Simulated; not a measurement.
# O4AsB, PBE: a self-consistent calculation at fixed positions

Program: an electronic-structure code (development build), plane waves with its own PAW datasets. The cell matches entry 1534965 of the Crystallography Open Database, at 1.030 times its volume per atom.

## Input

Lengths are in Å, energies in eV and positions fractional. Keys for the starting density, mixing and convergence are left out.

```yaml
crystal:
  lattice:
    - [0.0, 4.509257, 0.0]
    - [4.509257, 0.0, 0.0]
    - [2.254629, 2.254629, -3.440124]
  atoms:
    - { symbol: O, position: [0.40589, 0.29022, 0.73524] }
    - { symbol: O, position: [0.70978, 0.14113, 0.26476] }
    - { symbol: O, position: [0.85887, 0.97454, 0.73524] }
    - { symbol: O, position: [0.02546, 0.59411, 0.26476] }
    - { symbol: As, position: [0.0, 0.0, 0.0] }
    - { symbol: B, position: [0.75, 0.25, 0.5] }
kpoints:
  mp_grid: { grid: [5, 5, 5], shift: [0.0, 0.0, 0.0] }
magnetization:
  spin_polarized: false
scf:
  occupations: { method: cold, width: 0.0349 }
  lower_state_search: "off"
hamiltonian:
  pseudopotentials: { kind: paw }
  xc: pbe
basis:
  ecutwfc: 420
```

## Result

- Free energy: -7281.8898 eV per cell, -1213.6483 eV per atom (its zero depends on the PAW datasets)
- Energy extrapolated to zero smearing: -7281.8898 eV per cell
- Valence electrons: 42
- k-points at the start of the run: 21
- Spin: not polarised

Electrons near each atom are the smooth valence density's integral over a sphere (radii in Å: O 0.95, As 1.40, B 1.15). The spheres may overlap, only waves up to 11 Å⁻¹ are summed, and the values aren't ionic charges.

| Atom | Electrons |
|---|---|
| O 1 | 5.90 |
| O 2 | 5.90 |
| O 3 | 5.90 |
| O 4 | 5.90 |
| As 5 | 16.70 |
| B 6 | 4.81 |

Long-wave Fourier components of the smooth valence density, as its integral over the cell times exp(-iG·r), in electrons:

| h k l | d, Å | Re | Im |
|---|---|---|---|
| 0 1 1 | 3.771 | 13.7 | 6.63 |
| 0 1 0 | 3.771 | 13.7 | -6.63 |
| 1 0 0 | 3.771 | 13.7 | 6.63 |
| 1 0 1 | 3.771 | 13.7 | -6.63 |
| 0 0 1 | 3.440 | 7.42 | 0.00 |
| 1 1 1 | 3.188 | 7.40 | 0.00 |
| 1 -1 0 | 3.188 | 7.40 | 0.00 |
| 1 -1 -1 | 2.338 | 9.02 | -12.2 |
| 1 1 0 | 2.338 | 9.02 | 12.2 |
| 1 -1 1 | 2.338 | 9.02 | 12.2 |
| 1 1 2 | 2.338 | 9.02 | -12.2 |
| 0 2 1 | 2.255 | -0.89 | 0.00 |
| 2 0 1 | 2.255 | -0.89 | 0.00 |
| 0 1 2 | 2.044 | 5.29 | 2.21 |

This state isn't known to be the ground state.
